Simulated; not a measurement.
# P2PtNiY, r2SCAN: a self-consistent calculation at fixed positions

Program: an electronic-structure code (development build), plane waves with its own PAW datasets. The cell is a crystal's, with a point defect. It was generated, and needn't be a real material.

## Input

Lengths are in Å, energies in eV and positions fractional. Keys for the starting density, mixing and convergence are left out.

```yaml
crystal:
  lattice:
    - [-0.030391, 4.092234, 0.10965]
    - [3.964974, -0.030391, -0.057233]
    - [2.032871, 1.90528, -4.547831]
  atoms:
    - { symbol: P, position: [0.337262, 0.336275, 0.257079] }
    - { symbol: P, position: [0.585933, 0.626428, 0.780025] }
    - { symbol: Pt, position: [0.741837, 0.281744, 0.462156] }
    - { symbol: Ni, position: [0.228624, 0.690682, 0.497281] }
    - { symbol: "Y", position: [0.970118, 0.056342, 0.009535] }
kpoints:
  mp_grid: { grid: [5, 5, 4], shift: [0.5, 0.5, 0.5] }
magnetization:
  spin_polarized: false
scf:
  occupations: { method: cold, width: 0.0114 }
  lower_state_search: "off"
hamiltonian:
  pseudopotentials: { kind: paw }
  xc: r2scan
basis:
  ecutwfc: 500
```

## Result

- Free energy: -23764.3401 eV per cell, -4752.8680 eV per atom (its zero depends on the PAW datasets)
- Energy extrapolated to zero smearing: -23764.3401 eV per cell
- Valence electrons: 57
- k-points at the start of the run: 50
- Spin: not polarised

Electrons near each atom are the smooth valence density's integral over a sphere (radii in Å: P 1.39, Pt 1.40, Ni 1.38, Y 1.40). The spheres may overlap, only waves up to 11 Å⁻¹ are summed, and the values aren't ionic charges.

| Atom | Electrons |
|---|---|
| P 1 | 5.55 |
| P 2 | 5.05 |
| Pt 3 | 17.61 |
| Ni 4 | 18.12 |
| Y 5 | 9.02 |

Long-wave Fourier components of the smooth valence density, as its integral over the cell times exp(-iG·r), in electrons:

| h k l | d, Å | Re | Im |
|---|---|---|---|
| 0 0 1 | 4.568 | -21.7 | -4.21 |
| 1 0 0 | 3.808 | 4.26 | -1.53 |
| 0 1 1 | 3.674 | 6.86 | -3.68 |
| 1 0 1 | 3.658 | 4.02 | 2.82 |
| 0 1 0 | 3.599 | -4.96 | -1.16 |
| 1 -1 0 | 2.865 | -15.8 | 3.56 |
| 1 1 1 | 2.826 | -14.1 | -7.99 |
| 1 0 -1 | 2.507 | 2.20 | 5.04 |
| 1 -1 -1 | 2.494 | 24.7 | -0.62 |
| 0 1 2 | 2.448 | 2.02 | 0.90 |
| 1 1 0 | 2.422 | 22.7 | 3.88 |
| 1 1 2 | 2.385 | 22.4 | 7.94 |
| 0 1 -1 | 2.382 | 12.7 | -4.40 |
| 1 0 2 | 2.381 | 2.58 | -4.34 |

This state isn't known to be the ground state.
